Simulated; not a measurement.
# Sn4Au4Mg4, r2SCAN: a self-consistent calculation at fixed positions

Program: an electronic-structure code (development build), plane waves with its own PAW datasets. The cell is strained, with displaced atoms. It was generated, and needn't be a real material.

## Input

Lengths are in Å, energies in eV and positions fractional. Keys for the starting density, mixing and convergence are left out.

```yaml
crystal:
  lattice:
    - [-3.180318, 6.345432, 3.201905]
    - [3.149101, -3.156353, 6.339868]
    - [3.167062, 3.167733, -0.00329]
  atoms:
    - { symbol: Sn, position: [0.9937, 0.99476, 0.023948] }
    - { symbol: Sn, position: [0.999486, 0.516523, 0.48698] }
    - { symbol: Sn, position: [0.505646, 0.740412, 0.745665] }
    - { symbol: Sn, position: [0.513715, 0.256293, 0.24201] }
    - { symbol: Au, position: [0.133372, 0.193815, 0.448892] }
    - { symbol: Au, position: [0.129977, 0.674275, 0.930658] }
    - { symbol: Au, position: [0.619848, 0.940758, 0.16124] }
    - { symbol: Au, position: [0.633734, 0.43621, 0.675783] }
    - { symbol: Mg, position: [0.247812, 0.378107, 0.848057] }
    - { symbol: Mg, position: [0.239213, 0.867336, 0.36792] }
    - { symbol: Mg, position: [0.744609, 0.117194, 0.646158] }
    - { symbol: Mg, position: [0.763378, 0.629524, 0.122431] }
kpoints:
  mp_grid: { grid: [3, 3, 4], shift: [0.5, 0.5, 0.0] }
magnetization:
  spin_polarized: false
scf:
  occupations: { method: fermi_dirac }
  lower_state_search: "off"
hamiltonian:
  pseudopotentials: { kind: paw }
  xc: r2scan
basis:
  ecutwfc: 500
```

## Result

- Free energy: -84519.2669 eV per cell, -7043.2722 eV per atom (its zero depends on the PAW datasets)
- Energy extrapolated to zero smearing: -84519.1928 eV per cell
- Valence electrons: 172
- k-points at the start of the run: 19
- Spin: not polarised

Electrons near each atom are the smooth valence density's integral over a sphere (radii in Å: Sn 1.40, Au 1.40, Mg 1.40). The spheres may overlap, only waves up to 11 Å⁻¹ are summed, and the values aren't ionic charges.

| Atom | Electrons |
|---|---|
| Sn 1 | 12.31 |
| Sn 2 | 12.41 |
| Sn 3 | 12.36 |
| Sn 4 | 12.36 |
| Au 5 | 18.04 |
| Au 6 | 18.17 |
| Au 7 | 18.11 |
| Au 8 | 18.14 |
| Mg 9 | 9.06 |
| Mg 10 | 8.99 |
| Mg 11 | 9.03 |
| Mg 12 | 9.02 |

Long-wave Fourier components of the smooth valence density, as its integral over the cell times exp(-iG·r), in electrons:

| h k l | d, Å | Re | Im |
|---|---|---|---|
| 0 1 0 | 7.640 | -2.92 | 1.31 |
| 1 0 0 | 7.352 | 0.49 | 1.28 |
| 1 -1 0 | 5.808 | -2.03 | -0.50 |
| 1 1 0 | 4.902 | -1.23 | 3.83 |
| 0 0 1 | 4.286 | 0.84 | 1.30 |
| 1 0 1 | 4.284 | -1.22 | 1.19 |
| 0 2 0 | 3.820 | 1.02 | -2.71 |
| 1 -1 1 | 3.820 | -7.78 | 4.59 |
| 0 1 1 | 3.816 | 4.74 | -0.10 |
| 2 0 0 | 3.676 | 4.38 | -56.4 |
| 0 1 -1 | 3.664 | 9.63 | 54.1 |
| 1 1 1 | 3.659 | 5.60 | 51.5 |
| 1 -2 0 | 3.650 | 9.20 | 54.8 |
| 2 -1 0 | 3.554 | 3.68 | -1.88 |

This state isn't known to be the ground state.
